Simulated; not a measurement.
# Cu4Ga4Se7, a composed functional: a self-consistent calculation at fixed positions

Program: an electronic-structure code (development build), plane waves with its own PAW datasets. The cell is a crystal's, with a point defect. It was generated, and needn't be a real material.

## Input

Lengths are in Å, energies in eV and positions fractional. Keys for the starting density, mixing and convergence are left out.

```yaml
crystal:
  lattice:
    - [-2.73274, 8.292733, 5.532553]
    - [5.522455, 0.025989, -0.010697]
    - [2.784717, 2.755148, -5.492157]
  atoms:
    - { symbol: Cu, position: [0.000509, 0.986711, 0.003297] }
    - { symbol: Cu, position: [0.497921, 0.998551, 0.500436] }
    - { symbol: Cu, position: [0.368791, 0.252306, 0.862451] }
    - { symbol: Cu, position: [0.871656, 0.241073, 0.378038] }
    - { symbol: Ga, position: [0.248332, 0.505224, 0.26458] }
    - { symbol: Ga, position: [0.753283, 0.494289, 0.755955] }
    - { symbol: Ga, position: [0.126126, 0.740869, 0.618345] }
    - { symbol: Ga, position: [0.613086, 0.746657, 0.125215] }
    - { symbol: Se, position: [0.187105, 0.379881, 0.925152] }
    - { symbol: Se, position: [0.699387, 0.35877, 0.453264] }
    - { symbol: Se, position: [0.322883, 0.112699, 0.586657] }
    - { symbol: Se, position: [0.813481, 0.118225, 0.060429] }
    - { symbol: Se, position: [0.9323, 0.87048, 0.69885] }
    - { symbol: Se, position: [0.062469, 0.632244, 0.309899] }
    - { symbol: Se, position: [0.56663, 0.62709, 0.814188] }
kpoints:
  mp_grid: { grid: [2, 4, 3], shift: [0.5, 0.0, 0.0] }
magnetization:
  spin_polarized: false
scf:
  occupations: { method: fermi_dirac, width: 0.0231 }
  lower_state_search: "off"
hamiltonian:
  pseudopotentials: { kind: paw }
  xc: { exchange: b88, correlation: pbe }
basis:
  ecutwfc: 420
```

## Result

- Free energy: -80071.6632 eV per cell, -5338.1109 eV per atom (its zero depends on the PAW datasets)
- Energy extrapolated to zero smearing: -80071.6632 eV per cell
- Valence electrons: 240
- k-points at the start of the run: 12
- Spin: not polarised

Electrons near each atom are the smooth valence density's integral over a sphere (radii in Å: Cu 1.40, Ga 1.40, Se 1.40). The spheres may overlap, only waves up to 11 Å⁻¹ are summed, and the values aren't ionic charges.

| Atom | Electrons |
|---|---|
| Cu 1 | 18.79 |
| Cu 2 | 18.49 |
| Cu 3 | 18.63 |
| Cu 4 | 18.74 |
| Ga 5 | 11.96 |
| Ga 6 | 12.31 |
| Ga 7 | 12.26 |
| Ga 8 | 11.94 |
| Se 9 | 15.20 |
| Se 10 | 15.22 |
| Se 11 | 15.26 |
| Se 12 | 15.21 |
| Se 13 | 15.23 |
| Se 14 | 15.28 |
| Se 15 | 15.20 |

Long-wave Fourier components of the smooth valence density, as its integral over the cell times exp(-iG·r), in electrons:

| h k l | d, Å | Re | Im |
|---|---|---|---|
| 1 0 0 | 9.900 | 14.3 | 6.25 |
| 0 0 1 | 6.087 | -6.26 | 18.5 |
| 1 0 -1 | 5.497 | 0.24 | 15.6 |
| 2 0 0 | 4.950 | 0.85 | 5.93 |
| 1 -1 -1 | 4.942 | 24.2 | -5.84 |
| 0 1 0 | 4.927 | 4.32 | -18.7 |
| 1 0 1 | 4.921 | 23.5 | -22.6 |
| 0 1 1 | 4.837 | -7.74 | 6.78 |
| 1 -1 0 | 4.795 | 8.07 | -4.39 |
| 1 1 0 | 4.106 | 5.79 | 14.3 |
| 2 -1 -1 | 4.098 | -2.46 | -14.1 |
| 2 0 -1 | 4.096 | 9.66 | -9.36 |
| 1 1 1 | 3.924 | 12.5 | -6.40 |
| 2 -1 0 | 3.887 | -12.5 | -2.36 |

This state isn't known to be the ground state.
